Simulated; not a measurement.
# Ge, PBE: a self-consistent calculation at fixed positions

Program: an electronic-structure code (development build), plane waves with its own PAW datasets. The system is an isolated atom, molecule or cluster in a periodic box.

## Input

Lengths are in Å, energies in eV and positions fractional. Keys for the starting density, mixing and convergence are left out.

```yaml
crystal:
  lattice:
    - [8.543573, 0.0, 0.0]
    - [0.0, 5.671362, 0.0]
    - [0.0, 0.0, 9.370977]
  atoms:
    - { symbol: Ge, position: [0.622501, 0.255001, 0.913566] }
kpoints:
  mp_grid: { grid: [1, 1, 1], shift: [0.0, 0.0, 0.0] }
magnetization:
  spin_polarized: false
scf:
  occupations: { method: fermi_dirac }
  lower_state_search: "off"
hamiltonian:
  pseudopotentials: { kind: paw }
  xc: pbe
basis:
  ecutwfc: 420
```

## Result

- Free energy: -4290.8073 eV per cell, -4290.8073 eV per atom (its zero depends on the PAW datasets)
- Energy extrapolated to zero smearing: -4290.6287 eV per cell
- Valence electrons: 14
- k-points at the start of the run: 1
- Spin: not polarised

Electrons near each atom are the smooth valence density's integral over a sphere (radii in Å: Ge 1.40). The spheres may overlap, only waves up to 11 Å⁻¹ are summed, and the values aren't ionic charges.

| Atom | Electrons |
|---|---|
| Ge 1 | 12.30 |

Long-wave Fourier components of the smooth valence density, as its integral over the cell times exp(-iG·r), in electrons:

| h k l | d, Å | Re | Im |
|---|---|---|---|
| 0 0 1 | 9.371 | 11.3 | 6.83 |
| 1 0 0 | 8.544 | -9.40 | 9.11 |
| 1 0 1 | 6.314 | -12.1 | 2.80 |
| 1 0 -1 | 6.314 | -3.18 | 12.0 |
| 0 1 0 | 5.671 | -0.39 | -12.4 |
| 0 1 1 | 4.852 | 5.79 | -10.3 |
| 0 1 -1 | 4.852 | -6.42 | -9.91 |
| 1 1 0 | 4.725 | 8.41 | 8.15 |
| 1 -1 0 | 4.725 | -7.88 | -8.66 |
| 0 0 2 | 4.686 | 5.35 | 10.2 |
| 2 0 0 | 4.272 | 0.35 | -11.1 |
| 1 1 1 | 4.219 | 2.87 | 10.9 |
| 1 1 -1 | 4.219 | 11.0 | 2.53 |
| 1 -1 1 | 4.219 | -2.18 | -11.0 |

This state isn't known to be the ground state.
